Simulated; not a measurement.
# Pd2GaTmPbAuY, PBE: a self-consistent calculation at fixed positions

Program: an electronic-structure code (development build), plane waves with its own PAW datasets. The cell is a stack of two films. It was generated, and needn't be a real material.

## Input

Lengths are in Å, energies in eV and positions fractional. Keys for the starting density, mixing and convergence are left out.

```yaml
crystal:
  lattice:
    - [4.738854, -0.004345, -0.088832]
    - [2.365664, 4.214065, -0.00417]
    - [-0.163658, 0.085616, 8.682101]
  atoms:
    - { symbol: Pd, position: [0.644118, 0.396557, 0.141889] }
    - { symbol: Pd, position: [0.305363, 0.080257, 0.366569] }
    - { symbol: Ga, position: [0.292949, 0.079644, 0.050627] }
    - { symbol: Tm, position: [0.959438, 0.745717, 0.254617] }
    - { symbol: Pb, position: [0.960036, 0.536238, 0.5871] }
    - { symbol: Au, position: [0.310856, 0.849307, 0.683733] }
    - { symbol: "Y", position: [0.669783, 0.181752, 0.819237] }
kpoints:
  mp_grid: { grid: [4, 4, 2], shift: [0.5, 0.0, 0.5] }
magnetization:
  spin_polarized: true
scf:
  occupations: { method: gaussian, width: 0.027 }
hamiltonian:
  pseudopotentials: { kind: paw }
  xc: pbe
basis:
  ecutwfc: 420
```

## Result

- Free energy: -59547.7148 eV per cell, -8506.8164 eV per atom (its zero depends on the PAW datasets)
- Energy extrapolated to zero smearing: -59547.7131 eV per cell
- Valence electrons: 116
- k-points at the start of the run: 16
- Spin: collinear
- Total spin moment of the cell: about 1.6 μB

Electrons near each atom are the smooth valence density's integral over a sphere (radii in Å: Pd 1.40, Ga 1.40, Tm 1.40, Pb 1.40, Au 1.40, Y 1.40). The spheres may overlap, only waves up to 11 Å⁻¹ are summed, and the values aren't ionic charges. The spin moments are the program's own, from other spheres that don't overlap.

| Atom | Electrons | Spin moment, μB |
|---|---|---|
| Pd 1 | 17.19 | 0.01 |
| Pd 2 | 17.20 | 0.02 |
| Ga 3 | 11.88 | 0.01 |
| Tm 4 | 20.86 | 1.43 |
| Pb 5 | 12.14 | 0.01 |
| Au 6 | 17.90 | 0.01 |
| Y 7 | 8.79 | 0.01 |

Long-wave Fourier components of the smooth valence density, as its integral over the cell times exp(-iG·r), in electrons:

| h k l | d, Å | Re | Im |
|---|---|---|---|
| 0 0 1 | 8.676 | -3.66 | -19.5 |
| 0 0 2 | 4.338 | -24.7 | -19.4 |
| 0 1 0 | 4.216 | 11.8 | 5.40 |
| 1 0 0 | 4.132 | 1.87 | -12.6 |
| 1 1 0 | 4.127 | -7.11 | -9.87 |
| 0 1 1 | 3.821 | -1.98 | -12.4 |
| 1 0 -1 | 3.793 | -17.8 | 20.7 |
| 0 1 -1 | 3.763 | 0.47 | -17.2 |
| 1 1 -1 | 3.761 | 3.53 | -6.50 |
| 1 1 1 | 3.694 | 26.1 | 13.4 |
| 1 0 1 | 3.671 | -6.29 | 2.14 |
| 1 0 -2 | 3.057 | -12.2 | -6.70 |
| 0 1 2 | 3.053 | 5.69 | -2.16 |
| 1 1 -2 | 3.026 | -1.19 | -2.97 |

This state isn't known to be the ground state. An open f shell has many self-consistent states, and a run often ends in a higher one.
